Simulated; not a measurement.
# Cs4H6B6K4O5Fe2, a composed functional: a self-consistent calculation at fixed positions

Program: an electronic-structure code (development build), plane waves with its own PAW datasets. The cell is a stack of two films. It was generated, and needn't be a real material.

## Input

Lengths are in Å, energies in eV and positions fractional. Keys for the starting density, mixing and convergence are left out.

```yaml
crystal:
  lattice:
    - [6.631419, -0.029478, -0.045616]
    - [0.085981, -6.81589, 0.02959]
    - [-0.077365, -0.049749, 11.203775]
  atoms:
    - { symbol: Cs, position: [0.078304, 0.663235, 0.257044] }
    - { symbol: Cs, position: [0.583927, 0.157136, 0.259067] }
    - { symbol: H, position: [0.323724, 0.398598, 0.050527] }
    - { symbol: H, position: [0.078872, 0.154696, 0.253183] }
    - { symbol: H, position: [0.829696, 0.91408, 0.053222] }
    - { symbol: H, position: [0.584999, 0.658992, 0.265423] }
    - { symbol: H, position: [0.831568, 0.400527, 0.049087] }
    - { symbol: H, position: [0.326263, 0.908923, 0.052538] }
    - { symbol: B, position: [0.204232, 0.283006, 0.049458] }
    - { symbol: B, position: [0.085097, 0.152309, 0.157468] }
    - { symbol: B, position: [0.954659, 0.032039, 0.054349] }
    - { symbol: B, position: [0.580585, 0.656456, 0.360003] }
    - { symbol: B, position: [0.95355, 0.282197, 0.054024] }
    - { symbol: B, position: [0.206788, 0.027613, 0.053141] }
    - { symbol: K, position: [0.300185, 0.663039, 0.530653] }
    - { symbol: K, position: [0.497885, 0.678952, 0.829053] }
    - { symbol: O, position: [0.813525, 0.448624, 0.869631] }
    - { symbol: O, position: [0.569572, 0.897167, 0.639749] }
    - { symbol: O, position: [0.989467, 0.887879, 0.488531] }
    - { symbol: O, position: [0.232022, 0.443632, 0.719134] }
    - { symbol: Cs, position: [0.800523, 0.475059, 0.587539] }
    - { symbol: Cs, position: [0.991175, 0.864568, 0.767136] }
    - { symbol: Fe, position: [0.727746, 0.986292, 0.512216] }
    - { symbol: Fe, position: [0.067534, 0.362312, 0.841846] }
    - { symbol: O, position: [0.17284, 0.176565, 0.943036] }
    - { symbol: K, position: [0.528356, 0.179159, 0.816089] }
    - { symbol: K, position: [0.266561, 0.16908, 0.54589] }
kpoints:
  mp_grid: { grid: [3, 3, 2], shift: [0.5, 0.0, 0.5] }
magnetization:
  spin_polarized: false
scf:
  occupations: { method: fermi_dirac, width: 0.0146 }
  lower_state_search: "off"
hamiltonian:
  pseudopotentials: { kind: paw }
  xc: { exchange: r2scan, correlation: pbe }
basis:
  ecutwfc: 500
```

## Result

- Free energy: -41753.6849 eV per cell, -1546.4328 eV per atom (its zero depends on the PAW datasets)
- Energy extrapolated to zero smearing: -41753.6848 eV per cell
- Valence electrons: 158
- k-points at the start of the run: 9
- Spin: not polarised

Electrons near each atom are the smooth valence density's integral over a sphere (radii in Å: Cs 1.40, H 0.66, B 1.15, K 1.40, O 0.95, Fe 1.40). The spheres may overlap, only waves up to 11 Å⁻¹ are summed, and the values aren't ionic charges.

| Atom | Electrons |
|---|---|
| Cs 1 | 6.69 |
| Cs 2 | 6.72 |
| H 3 | 0.86 |
| H 4 | 0.89 |
| H 5 | 0.81 |
| H 6 | 0.93 |
| H 7 | 0.84 |
| H 8 | 0.85 |
| B 9 | 4.40 |
| B 10 | 3.94 |
| B 11 | 3.63 |
| B 12 | 2.69 |
| B 13 | 3.57 |
| B 14 | 3.90 |
| K 15 | 7.95 |
| K 16 | 7.87 |
| O 17 | 5.62 |
| O 18 | 5.63 |
| O 19 | 5.61 |
| O 20 | 5.64 |
| Cs 21 | 6.73 |
| Cs 22 | 6.71 |
| Fe 23 | 15.79 |
| Fe 24 | 16.54 |
| O 25 | 6.00 |
| K 26 | 7.86 |
| K 27 | 7.86 |

Long-wave Fourier components of the smooth valence density, as its integral over the cell times exp(-iG·r), in electrons:

| h k l | d, Å | Re | Im |
|---|---|---|---|
| 0 0 1 | 11.203 | -10.2 | 34.4 |
| 0 1 0 | 6.815 | 7.73 | -13.5 |
| 1 0 0 | 6.630 | 14.6 | -3.75 |
| 0 1 1 | 5.846 | -9.38 | -37.5 |
| 0 1 -1 | 5.800 | -22.3 | -12.5 |
| 1 0 -1 | 5.741 | 11.5 | -15.8 |
| 1 0 1 | 5.671 | 18.3 | -13.6 |
| 0 0 2 | 5.601 | 7.15 | 7.10 |
| 1 1 0 | 4.793 | -18.2 | 4.32 |
| 1 -1 0 | 4.712 | 1.55 | 22.5 |
| 1 1 -1 | 4.413 | -13.2 | -10.9 |
| 1 1 1 | 4.401 | 2.76 | -41.8 |
| 1 -1 -1 | 4.369 | 17.1 | -5.24 |
| 0 1 2 | 4.346 | 29.2 | -15.2 |

This state isn't known to be the ground state.
